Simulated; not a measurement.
# Ba2Zn2P2F2, a composed functional: a self-consistent calculation at fixed positions

Program: an electronic-structure code (development build), plane waves with its own PAW datasets. The cell matches entry 7203812 of the Crystallography Open Database, at 1.020 times its volume per atom.

## Input

Lengths are in Å, energies in eV and positions fractional. Keys for the starting density, mixing and convergence are left out.

```yaml
crystal:
  lattice:
    - [4.184357, 0.0, 0.0]
    - [0.0, 4.184357, 0.0]
    - [0.0, 0.0, 9.521182]
  atoms:
    - { symbol: Ba, position: [0.25, 0.25, 0.33177] }
    - { symbol: Ba, position: [0.75, 0.75, 0.66823] }
    - { symbol: Zn, position: [0.25, 0.75, 0.0] }
    - { symbol: Zn, position: [0.75, 0.25, 0.0] }
    - { symbol: P, position: [0.75, 0.75, 0.1491] }
    - { symbol: P, position: [0.25, 0.25, 0.8509] }
    - { symbol: F, position: [0.25, 0.75, 0.5] }
    - { symbol: F, position: [0.75, 0.25, 0.5] }
kpoints:
  mp_grid: { grid: [4, 4, 2], shift: [0.5, 0.5, 0.0] }
magnetization:
  spin_polarized: false
scf:
  occupations: { method: fermi_dirac, width: 0.014 }
  lower_state_search: "off"
hamiltonian:
  pseudopotentials: { kind: paw }
  xc: { exchange: r2scan, correlation: pbe }
basis:
  ecutwfc: 500
```

## Result

- Free energy: -21727.2655 eV per cell, -2715.9082 eV per atom (its zero depends on the PAW datasets)
- Energy extrapolated to zero smearing: -21727.2655 eV per cell
- Valence electrons: 68
- k-points at the start of the run: 6
- Spin: not polarised

Electrons near each atom are the smooth valence density's integral over a sphere (radii in Å: Ba 1.40, Zn 1.40, P 1.39, F 0.96). The spheres may overlap, only waves up to 11 Å⁻¹ are summed, and the values aren't ionic charges.

| Atom | Electrons |
|---|---|
| Ba 1 | 7.35 |
| Ba 2 | 7.35 |
| Zn 3 | 11.27 |
| Zn 4 | 11.27 |
| P 5 | 4.62 |
| P 6 | 4.62 |
| F 7 | 6.76 |
| F 8 | 6.76 |

Long-wave Fourier components of the smooth valence density, as its integral over the cell times exp(-iG·r), in electrons:

| h k l | d, Å | Re | Im |
|---|---|---|---|
| 0 0 1 | 9.521 | 6.01 | 0.00 |
| 0 0 2 | 4.761 | 24.8 | 0.00 |
| 0 1 1 | 3.831 | -4.01 | 0.00 |
| 0 1 -1 | 3.831 | 4.01 | 0.00 |
| 1 0 1 | 3.831 | -4.01 | 0.00 |
| 1 0 -1 | 3.831 | 4.01 | 0.00 |
| 0 0 3 | 3.174 | 9.55 | 0.00 |
| 0 1 2 | 3.143 | 10.2 | 0.00 |
| 0 1 -2 | 3.143 | -10.2 | 0.00 |
| 1 0 2 | 3.143 | 10.2 | 0.00 |
| 1 0 -2 | 3.143 | -10.2 | 0.00 |
| 1 1 0 | 2.959 | 17.6 | 0.00 |
| 1 -1 0 | 2.959 | -17.6 | 0.00 |
| 1 1 1 | 2.825 | 6.70 | 0.00 |

This state isn't known to be the ground state.
